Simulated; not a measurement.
# O, PBE: a self-consistent calculation at fixed positions

Program: an electronic-structure code (development build), plane waves with its own PAW datasets. The system is an isolated atom, molecule or cluster in a periodic box.

## Input

Lengths are in Å, energies in eV and positions fractional. Keys for the starting density, mixing and convergence are left out.

```yaml
crystal:
  lattice:
    - [6.60546, 0.0, 0.0]
    - [0.0, 7.22925, 0.0]
    - [0.0, 0.0, 8.275448]
  atoms:
    - { symbol: O, position: [0.118163, 0.962462, 0.979733] }
kpoints:
  mp_grid: { grid: [1, 1, 1], shift: [0.0, 0.0, 0.0] }
magnetization:
  spin_polarized: false
scf:
  occupations: { method: fermi_dirac }
  lower_state_search: "off"
hamiltonian:
  pseudopotentials: { kind: paw }
  xc: pbe
basis:
  ecutwfc: 420
```

## Result

- Free energy: -560.3371 eV per cell, -560.3371 eV per atom (its zero depends on the PAW datasets)
- Energy extrapolated to zero smearing: -560.1461 eV per cell
- Valence electrons: 6
- k-points at the start of the run: 1
- Spin: not polarised

Electrons near each atom are the smooth valence density's integral over a sphere (radii in Å: O 0.95). The spheres may overlap, only waves up to 11 Å⁻¹ are summed, and the values aren't ionic charges.

| Atom | Electrons |
|---|---|
| O 1 | 5.00 |

Long-wave Fourier components of the smooth valence density, as its integral over the cell times exp(-iG·r), in electrons:

| h k l | d, Å | Re | Im |
|---|---|---|---|
| 0 0 1 | 8.275 | 5.65 | 0.72 |
| 0 1 0 | 7.229 | 5.45 | 1.31 |
| 1 0 0 | 6.606 | 4.08 | -3.74 |
| 0 1 1 | 5.444 | 4.99 | 1.89 |
| 0 1 -1 | 5.444 | 5.30 | 0.58 |
| 1 0 1 | 5.162 | 4.30 | -3.04 |
| 1 0 -1 | 5.162 | 3.40 | -4.03 |
| 1 1 0 | 4.876 | 4.54 | -2.52 |
| 1 -1 0 | 4.876 | 2.90 | -4.30 |
| 1 1 1 | 4.201 | 4.59 | -1.83 |
| 1 1 -1 | 4.201 | 3.98 | -2.93 |
| 1 -1 1 | 4.201 | 3.26 | -3.72 |
| 1 -1 -1 | 4.201 | 2.22 | -4.42 |
| 0 0 2 | 4.138 | 4.76 | 1.24 |

This state isn't known to be the ground state.
